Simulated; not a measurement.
# Si2PrCo2, PBE: a self-consistent calculation at fixed positions

Program: an electronic-structure code (development build), plane waves with its own PAW datasets. The cell is a known structure type with other elements put in, then strained and with its atoms displaced. It was generated, and needn't be a real material.

## Input

Lengths are in Å, energies in eV and positions fractional. Keys for the starting density, mixing and convergence are left out.

```yaml
crystal:
  lattice:
    - [0.037431, 3.938953, 0.023623]
    - [3.954958, 0.037431, 0.001348]
    - [1.994508, 1.958634, -4.918218]
  atoms:
    - { symbol: Si, position: [0.390992, 0.422141, 0.248861] }
    - { symbol: Si, position: [0.588279, 0.530175, 0.788496] }
    - { symbol: Pr, position: [0.993867, 0.997364, 0.043646] }
    - { symbol: Co, position: [0.831404, 0.351828, 0.490906] }
    - { symbol: Co, position: [0.297599, 0.797862, 0.548835] }
kpoints:
  mp_grid: { grid: [5, 5, 4], shift: [0.5, 0.5, 0.5] }
magnetization:
  spin_polarized: false
scf:
  occupations: { method: fermi_dirac }
  lower_state_search: "off"
hamiltonian:
  pseudopotentials: { kind: paw }
  xc: pbe
basis:
  ecutwfc: 420
```

## Result

- Free energy: -18459.6505 eV per cell, -3691.9301 eV per atom (its zero depends on the PAW datasets)
- Energy extrapolated to zero smearing: -18459.4687 eV per cell
- Valence electrons: 55
- k-points at the start of the run: 50
- Spin: not polarised

Electrons near each atom are the smooth valence density's integral over a sphere (radii in Å: Si 1.40, Pr 1.40, Co 1.39). The spheres may overlap, only waves up to 11 Å⁻¹ are summed, and the values aren't ionic charges.

| Atom | Electrons |
|---|---|
| Si 1 | 3.94 |
| Si 2 | 4.31 |
| Pr 3 | 10.58 |
| Co 4 | 17.17 |
| Co 5 | 16.88 |

Long-wave Fourier components of the smooth valence density, as its integral over the cell times exp(-iG·r), in electrons:

| h k l | d, Å | Re | Im |
|---|---|---|---|
| 0 0 1 | 4.930 | -19.9 | 1.13 |
| 1 0 0 | 3.672 | 7.06 | -1.07 |
| 0 1 0 | 3.671 | -0.28 | 1.73 |
| 0 1 1 | 3.670 | 5.15 | -1.71 |
| 1 0 1 | 3.642 | 6.43 | -2.65 |
| 1 1 1 | 2.817 | -6.58 | 19.7 |
| 1 -1 0 | 2.764 | -17.6 | -1.58 |
| 1 0 -1 | 2.538 | -1.74 | 3.22 |
| 0 1 -1 | 2.528 | 11.6 | -1.41 |
| 0 1 2 | 2.527 | 7.87 | -5.06 |
| 1 0 2 | 2.509 | -0.29 | 1.52 |
| 0 0 2 | 2.465 | 22.6 | -7.03 |
| 1 1 0 | 2.456 | 18.2 | -16.2 |
| 1 1 2 | 2.437 | 12.5 | -21.9 |

This state isn't known to be the ground state.
